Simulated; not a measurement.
# Li2SnZn, r2SCAN: a self-consistent calculation at fixed positions

Program: an electronic-structure code (development build), plane waves with its own PAW datasets. The cell is a known structure type with other elements put in, then strained and with its atoms displaced. It was generated, and needn't be a real material.

## Input

Lengths are in Å, energies in eV and positions fractional. Keys for the starting density, mixing and convergence are left out.

```yaml
crystal:
  lattice:
    - [-0.072294, 3.15123, 3.283166]
    - [3.130384, -0.09272, 3.303592]
    - [3.020918, 3.06219, 0.016746]
  atoms:
    - { symbol: Li, position: [0.479758, 0.478455, 0.543493] }
    - { symbol: Sn, position: [0.048741, 0.954623, 0.985459] }
    - { symbol: Zn, position: [0.790158, 0.68954, 0.783193] }
    - { symbol: Li, position: [0.186853, 0.326791, 0.229471] }
kpoints:
  mp_grid: { grid: [5, 5, 5], shift: [0.5, 0.5, 0.5] }
magnetization:
  spin_polarized: false
scf:
  occupations: { method: fermi_dirac, width: 0.0919 }
  lower_state_search: "off"
hamiltonian:
  pseudopotentials: { kind: paw }
  xc: r2scan
basis:
  ecutwfc: 500
```

## Result

- Free energy: -9775.5146 eV per cell, -2443.8787 eV per atom (its zero depends on the PAW datasets)
- Energy extrapolated to zero smearing: -9775.5096 eV per cell
- Valence electrons: 32
- k-points at the start of the run: 63
- Spin: not polarised

Electrons near each atom are the smooth valence density's integral over a sphere (radii in Å: Li 1.40, Sn 1.40, Zn 1.40). The spheres may overlap, only waves up to 11 Å⁻¹ are summed, and the values aren't ionic charges.

| Atom | Electrons |
|---|---|
| Li 1 | 2.72 |
| Sn 2 | 12.45 |
| Zn 3 | 11.33 |
| Li 4 | 2.96 |

Long-wave Fourier components of the smooth valence density, as its integral over the cell times exp(-iG·r), in electrons:

| h k l | d, Å | Re | Im |
|---|---|---|---|
| 0 1 0 | 3.761 | 2.79 | 9.44 |
| 1 0 0 | 3.729 | 10.4 | 3.99 |
| 1 1 1 | 3.611 | 6.59 | -6.53 |
| 0 0 1 | 3.586 | 9.62 | 8.44 |
| 1 1 0 | 3.285 | -0.04 | -0.63 |
| 1 0 1 | 3.149 | 0.80 | 0.80 |
| 0 1 1 | 3.108 | -0.56 | 2.04 |
| 1 -1 0 | 2.279 | 13.3 | -6.31 |
| 0 1 -1 | 2.274 | 14.5 | 4.81 |
| 2 1 1 | 2.272 | 15.5 | -2.86 |
| 1 2 1 | 2.271 | 15.3 | 3.69 |
| 1 0 -1 | 2.245 | 15.4 | -1.59 |
| 1 1 2 | 2.151 | 15.0 | -1.19 |
| 1 2 0 | 1.981 | 7.36 | -3.50 |

This state isn't known to be the ground state.
